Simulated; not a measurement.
# Te2Rb4O6, r2SCAN: a self-consistent calculation at fixed positions

Program: an electronic-structure code (development build), plane waves with its own PAW datasets. The cell is a slab in vacuum. It was generated, and needn't be a real material.

## Input

Lengths are in Å, energies in eV and positions fractional. Keys for the starting density, mixing and convergence are left out.

```yaml
crystal:
  lattice:
    - [6.334477, 0.0, 0.0]
    - [2.62604, 9.08761, 0.0]
    - [0.0, 0.0, 14.142593]
  atoms:
    - { symbol: Te, position: [0.65446, 0.591407, 0.050733] }
    - { symbol: Te, position: [0.288089, 0.269731, 0.060443] }
    - { symbol: Rb, position: [0.111198, 0.618292, 0.220351] }
    - { symbol: Rb, position: [0.487718, 0.889762, 0.201908] }
    - { symbol: O, position: [0.418584, 0.357376, 0.146219] }
    - { symbol: O, position: [0.191875, 0.167785, 0.265365] }
    - { symbol: Rb, position: [0.791036, 0.264889, 0.211359] }
    - { symbol: Rb, position: [0.979649, 0.93799, 0.057688] }
    - { symbol: O, position: [0.745021, 0.744054, 0.048356] }
    - { symbol: O, position: [0.932366, 0.937379, 0.241937] }
    - { symbol: O, position: [0.117776, 0.149287, 0.060694] }
    - { symbol: O, position: [0.601817, 0.582133, 0.177077] }
kpoints:
  mp_grid: { grid: [3, 2, 1], shift: [0.0, 0.0, 0.0] }
magnetization:
  spin_polarized: false
scf:
  occupations: { method: fermi_dirac, width: 0.021 }
  lower_state_search: "off"
hamiltonian:
  pseudopotentials: { kind: paw }
  xc: r2scan
basis:
  ecutwfc: 500
```

## Result

- Free energy: -30503.7729 eV per cell, -2541.9811 eV per atom (its zero depends on the PAW datasets)
- Energy extrapolated to zero smearing: -30503.7540 eV per cell
- Valence electrons: 104
- k-points at the start of the run: 4
- Spin: not polarised

Electrons near each atom are the smooth valence density's integral over a sphere (radii in Å: Te 1.40, Rb 1.40, O 0.95). The spheres may overlap, only waves up to 11 Å⁻¹ are summed, and the values aren't ionic charges.

| Atom | Electrons |
|---|---|
| Te 1 | 15.09 |
| Te 2 | 14.86 |
| Rb 3 | 7.45 |
| Rb 4 | 7.47 |
| O 5 | 5.73 |
| O 6 | 5.31 |
| Rb 7 | 7.53 |
| Rb 8 | 7.54 |
| O 9 | 5.87 |
| O 10 | 5.37 |
| O 11 | 5.78 |
| O 12 | 5.72 |

Long-wave Fourier components of the smooth valence density, as its integral over the cell times exp(-iG·r), in electrons:

| h k l | d, Å | Re | Im |
|---|---|---|---|
| 0 0 1 | 14.143 | 60.4 | -64.7 |
| 0 1 0 | 9.088 | -4.17 | -4.68 |
| 0 1 1 | 7.645 | -11.0 | -1.96 |
| 0 1 -1 | 7.645 | -4.13 | -2.32 |
| 0 0 2 | 7.071 | -0.47 | -50.7 |
| 1 0 0 | 6.085 | -1.64 | 0.23 |
| 1 1 0 | 5.865 | -8.14 | -11.4 |
| 1 0 1 | 5.590 | -6.63 | 2.15 |
| 1 0 -1 | 5.590 | -4.27 | 2.39 |
| 0 1 2 | 5.581 | -9.04 | 7.76 |
| 0 1 -2 | 5.581 | -3.69 | -8.09 |
| 1 1 1 | 5.418 | -13.4 | -9.19 |
| 1 1 -1 | 5.418 | -5.41 | -9.83 |
| 0 0 3 | 4.714 | -1.24 | -12.3 |

This state isn't known to be the ground state.
